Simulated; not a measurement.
# Ag4Ho4, PBE: a self-consistent calculation at fixed positions

Program: an electronic-structure code (development build), plane waves with its own PAW datasets. The cell is strained, with displaced atoms. It was generated, and needn't be a real material.

## Input

Lengths are in Å, energies in eV and positions fractional. Keys for the starting density, mixing and convergence are left out.

```yaml
crystal:
  lattice:
    - [3.56088, 0.008069, -3.556914]
    - [0.011797, 7.119558, -0.004341]
    - [3.557981, 0.003728, 3.554015]
  atoms:
    - { symbol: Ag, position: [0.001617, 0.010955, 0.040275] }
    - { symbol: Ag, position: [0.988601, 0.471834, 0.008314] }
    - { symbol: Ag, position: [0.501773, 0.986219, 0.508678] }
    - { symbol: Ag, position: [0.51125, 0.492379, 0.44923] }
    - { symbol: Ho, position: [0.982192, 0.242725, 0.46201] }
    - { symbol: Ho, position: [0.059975, 0.752305, 0.496871] }
    - { symbol: Ho, position: [0.467275, 0.224632, 0.970272] }
    - { symbol: Ho, position: [0.503991, 0.719465, 0.055042] }
kpoints:
  mp_grid: { grid: [4, 3, 4], shift: [0.0, 0.0, 0.0] }
magnetization:
  spin_polarized: false
scf:
  occupations: { method: fermi_dirac }
  lower_state_search: "off"
hamiltonian:
  pseudopotentials: { kind: paw }
  xc: pbe
basis:
  ecutwfc: 420
```

## Result

- Free energy: -75631.5472 eV per cell, -9453.9434 eV per atom (its zero depends on the PAW datasets)
- Energy extrapolated to zero smearing: -75630.1806 eV per cell
- Valence electrons: 160
- k-points at the start of the run: 26
- Spin: not polarised

Electrons near each atom are the smooth valence density's integral over a sphere (radii in Å: Ag 1.40, Ho 1.40). The spheres may overlap, only waves up to 11 Å⁻¹ are summed, and the values aren't ionic charges.

| Atom | Electrons |
|---|---|
| Ag 1 | 18.21 |
| Ag 2 | 18.18 |
| Ag 3 | 18.20 |
| Ag 4 | 18.24 |
| Ho 5 | 19.06 |
| Ho 6 | 19.02 |
| Ho 7 | 19.03 |
| Ho 8 | 19.08 |

Long-wave Fourier components of the smooth valence density, as its integral over the cell times exp(-iG·r), in electrons:

| h k l | d, Å | Re | Im |
|---|---|---|---|
| 0 1 0 | 7.120 | 0.73 | -3.72 |
| 1 0 0 | 5.033 | -0.96 | -5.32 |
| 0 0 1 | 5.029 | -0.53 | -16.4 |
| 1 1 0 | 4.116 | 6.08 | -8.31 |
| 0 1 1 | 4.110 | 1.85 | -1.62 |
| 0 1 -1 | 4.105 | -6.45 | -9.44 |
| 1 -1 0 | 4.104 | -2.56 | 2.84 |
| 0 2 0 | 3.560 | -3.20 | -4.59 |
| 1 0 1 | 3.559 | -0.80 | -1.07 |
| 1 0 -1 | 3.555 | -3.38 | 3.09 |
| 1 1 1 | 3.188 | -20.4 | -12.5 |
| 1 1 -1 | 3.182 | 0.97 | 7.28 |
| 1 -1 1 | 3.179 | 19.8 | -7.08 |
| 1 -1 -1 | 3.179 | -0.34 | 8.95 |

This state isn't known to be the ground state.
